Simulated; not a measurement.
# Cr4Ge2O8, PBE: a self-consistent calculation at fixed positions

Program: an electronic-structure code (development build), plane waves with its own PAW datasets. The cell is a known structure type with other elements put in, at an estimated volume. It was generated, and needn't be a real material.

## Input

Lengths are in Å, energies in eV and positions fractional. Keys for the starting density, mixing and convergence are left out.

```yaml
crystal:
  lattice:
    - [-2.872484, 0.0, 4.829715]
    - [2.872484, 0.0, 4.829715]
    - [2.872484, 5.626001, 0.0]
  atoms:
    - { symbol: Cr, position: [0.48148, 0.48148, 0.25] }
    - { symbol: Cr, position: [0.76852, 0.76852, 0.25] }
    - { symbol: Cr, position: [0.51852, 0.51852, 0.75] }
    - { symbol: Cr, position: [0.23148, 0.23148, 0.75] }
    - { symbol: Ge, position: [0.125, 0.125, 0.25] }
    - { symbol: Ge, position: [0.875, 0.875, 0.75] }
    - { symbol: O, position: [0.3222, 0.1386, 0.0968] }
    - { symbol: O, position: [0.1386, 0.3222, 0.4032] }
    - { symbol: O, position: [0.2646, 0.7746, 0.4032] }
    - { symbol: O, position: [0.7746, 0.2646, 0.0968] }
    - { symbol: O, position: [0.6778, 0.8614, 0.9032] }
    - { symbol: O, position: [0.8614, 0.6778, 0.5968] }
    - { symbol: O, position: [0.7354, 0.2254, 0.5968] }
    - { symbol: O, position: [0.2254, 0.7354, 0.9032] }
kpoints:
  mp_grid: { grid: [4, 4, 3], shift: [0.0, 0.0, 0.5] }
magnetization:
  spin_polarized: false
scf:
  occupations: { method: fermi_dirac }
  lower_state_search: "off"
hamiltonian:
  pseudopotentials: { kind: paw }
  xc: pbe
basis:
  ecutwfc: 420
```

## Result

- Free energy: -26631.5778 eV per cell, -1902.2556 eV per atom (its zero depends on the PAW datasets)
- Energy extrapolated to zero smearing: -26631.2350 eV per cell
- Valence electrons: 132
- k-points at the start of the run: 17
- Spin: not polarised

Electrons near each atom are the smooth valence density's integral over a sphere (radii in Å: Cr 1.40, Ge 1.40, O 0.95). The spheres may overlap, only waves up to 11 Å⁻¹ are summed, and the values aren't ionic charges.

| Atom | Electrons |
|---|---|
| Cr 1 | 13.38 |
| Cr 2 | 13.38 |
| Cr 3 | 13.38 |
| Cr 4 | 13.38 |
| Ge 5 | 16.53 |
| Ge 6 | 16.53 |
| O 7 | 5.86 |
| O 8 | 5.86 |
| O 9 | 5.86 |
| O 10 | 5.86 |
| O 11 | 5.86 |
| O 12 | 5.86 |
| O 13 | 5.86 |
| O 14 | 5.86 |

Long-wave Fourier components of the smooth valence density, as its integral over the cell times exp(-iG·r), in electrons:

| h k l | d, Å | Re | Im |
|---|---|---|---|
| 0 1 0 | 4.521 | -1.18 | 0.00 |
| 0 1 1 | 4.521 | 1.18 | 0.00 |
| 1 0 0 | 4.521 | -1.18 | 0.00 |
| 1 0 -1 | 4.521 | -1.18 | 0.00 |
| 1 1 1 | 3.665 | -17.1 | 0.00 |
| 1 1 -1 | 3.665 | 17.1 | 0.00 |
| 0 1 -1 | 2.987 | 11.6 | 0.00 |
| 0 1 2 | 2.987 | -11.6 | 0.00 |
| 1 0 1 | 2.987 | -11.6 | 0.00 |
| 1 0 -2 | 2.987 | -11.6 | 0.00 |
| 0 0 2 | 2.813 | -42.5 | 0.00 |
| 1 2 0 | 2.725 | -39.5 | 0.00 |
| 1 2 1 | 2.725 | -39.5 | 0.00 |
| 2 1 0 | 2.725 | -39.5 | 0.00 |

This state isn't known to be the ground state.
